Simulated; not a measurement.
# Ca2Ni2Ga4, r2SCAN: a self-consistent calculation at fixed positions

Program: an electronic-structure code (development build), plane waves with its own PAW datasets. The cell matches entry 8103269 of the Crystallography Open Database, at 0.983 times its volume per atom.

## Input

Lengths are in Å, energies in eV and positions fractional. Keys for the starting density, mixing and convergence are left out.

```yaml
crystal:
  lattice:
    - [4.033956, 0.0, 0.0]
    - [2.016978, -5.1515, 0.0]
    - [0.0, 0.0, -6.918307]
  atoms:
    - { symbol: Ca, position: [0.4421, 0.1158, 0.25] }
    - { symbol: Ca, position: [0.5579, 0.8842, 0.75] }
    - { symbol: Ni, position: [0.2814, 0.4372, 0.75] }
    - { symbol: Ni, position: [0.7186, 0.5628, 0.25] }
    - { symbol: Ga, position: [0.1608, 0.6784, 0.4432] }
    - { symbol: Ga, position: [0.8392, 0.3216, 0.9432] }
    - { symbol: Ga, position: [0.8392, 0.3216, 0.5568] }
    - { symbol: Ga, position: [0.1608, 0.6784, 0.0568] }
kpoints:
  mp_grid: { grid: [5, 4, 3], shift: [0.5, 0.5, 0.5] }
magnetization:
  spin_polarized: true
  magnetic_field: 5.76
scf:
  occupations: { method: fermi_dirac }
hamiltonian:
  pseudopotentials: { kind: paw }
  xc: r2scan
basis:
  ecutwfc: 500
```

## Result

- Free energy: -30499.2972 eV per cell, -3812.4121 eV per atom (its zero depends on the PAW datasets)
- Energy extrapolated to zero smearing: -30499.2367 eV per cell
- Valence electrons: 108
- k-points at the start of the run: 20
- Spin: collinear, with every site's spin moment under 0.01 μB

Electrons near each atom are the smooth valence density's integral over a sphere (radii in Å: Ca 1.40, Ni 1.38, Ga 1.40). The spheres may overlap, only waves up to 11 Å⁻¹ are summed, and the values aren't ionic charges.

| Atom | Electrons |
|---|---|
| Ca 1 | 8.49 |
| Ca 2 | 8.49 |
| Ni 3 | 17.88 |
| Ni 4 | 17.88 |
| Ga 5 | 12.18 |
| Ga 6 | 12.18 |
| Ga 7 | 12.18 |
| Ga 8 | 12.18 |

Long-wave Fourier components of the smooth valence density, as its integral over the cell times exp(-iG·r), in electrons:

| h k l | d, Å | Re | Im |
|---|---|---|---|
| 0 1 0 | 5.152 | -38.0 | 0.00 |
| 0 1 1 | 4.132 | 15.8 | 0.00 |
| 0 1 -1 | 4.132 | -15.8 | 0.00 |
| 1 0 0 | 3.756 | 3.42 | 0.00 |
| 1 1 0 | 3.756 | 3.43 | 0.00 |
| 0 0 2 | 3.459 | -12.0 | 0.00 |
| 1 0 1 | 3.301 | 12.4 | 0.00 |
| 1 0 -1 | 3.301 | -12.4 | 0.00 |
| 1 1 1 | 3.301 | -12.4 | 0.00 |
| 1 1 -1 | 3.301 | 12.4 | 0.00 |
| 0 1 2 | 2.872 | 5.00 | 0.00 |
| 0 1 -2 | 2.872 | 5.00 | 0.00 |
| 1 2 0 | 2.615 | -23.7 | 0.00 |
| 1 -1 0 | 2.615 | -23.7 | 0.00 |

This state isn't known to be the ground state.
